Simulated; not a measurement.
# O3LaNb, r2SCAN with spin-orbit coupling: a self-consistent calculation at fixed positions

Program: an electronic-structure code (development build), plane waves with its own PAW datasets. The cell is a known structure type with other elements put in, then strained and with its atoms displaced. It was generated, and needn't be a real material.

## Input

Lengths are in Å, energies in eV and positions fractional. Keys for the starting density, mixing and convergence are left out.

```yaml
crystal:
  lattice:
    - [4.081721, 0.087367, 0.023254]
    - [0.087367, 3.929864, -0.009651]
    - [0.023254, -0.009651, 3.843294]
  atoms:
    - { symbol: O, position: [0.498662, 0.523509, 0.937502] }
    - { symbol: O, position: [0.994683, 0.523322, 0.444743] }
    - { symbol: O, position: [0.478508, 0.039884, 0.467563] }
    - { symbol: La, position: [0.985719, 0.021194, 0.01398] }
    - { symbol: Nb, position: [0.482182, 0.481275, 0.485213], spin: 1, spin_axis: [0.00605, -0.00251, 0.99998] }
kpoints:
  mp_grid: { grid: [5, 5, 5], shift: [0.0, 0.5, 0.0] }
magnetization:
  noncollinear: true
  spin_orbit: true
scf:
  occupations: { method: fermi_dirac }
hamiltonian:
  pseudopotentials: { kind: paw_fr }
  xc: r2scan
basis:
  ecutwfc: 500
```

## Result

- Free energy: -12519.7627 eV per cell, -2503.9525 eV per atom (its zero depends on the PAW datasets)
- Energy extrapolated to zero smearing: -12519.7242 eV per cell
- Valence electrons: 42
- k-points at the start of the run: 125
- Spin: spinor wavefunctions, with every site's spin moment under 0.01 μB

Electrons near each atom are the smooth valence density's integral over a sphere (radii in Å: O 0.95, La 1.40, Nb 1.40). The spheres may overlap, only waves up to 11 Å⁻¹ are summed, and the values aren't ionic charges.

| Atom | Electrons |
|---|---|
| O 1 | 5.95 |
| O 2 | 5.81 |
| O 3 | 5.95 |
| La 4 | 8.27 |
| Nb 5 | 13.07 |

Long-wave Fourier components of the smooth valence density, as its integral over the cell times exp(-iG·r), in electrons:

| h k l | d, Å | Re | Im |
|---|---|---|---|
| 1 0 0 | 4.079 | -7.82 | -1.00 |
| 0 1 0 | 3.927 | -7.98 | -1.56 |
| 0 0 1 | 3.843 | -7.86 | -2.15 |
| 1 1 0 | 2.893 | 5.80 | 1.72 |
| 1 0 1 | 2.814 | 5.87 | -0.58 |
| 1 0 -1 | 2.780 | 5.90 | 3.41 |
| 1 -1 0 | 2.769 | 5.66 | -0.98 |
| 0 1 -1 | 2.754 | 5.88 | 2.05 |
| 0 1 1 | 2.739 | 5.10 | 0.55 |
| 1 1 1 | 2.316 | 8.42 | 0.23 |
| 1 1 -1 | 2.306 | 7.36 | -5.21 |
| 1 -1 1 | 2.259 | 6.56 | 5.57 |
| 1 -1 -1 | 2.234 | 7.80 | 0.31 |
| 2 0 0 | 2.039 | 14.7 | 2.24 |

This state isn't known to be the ground state.
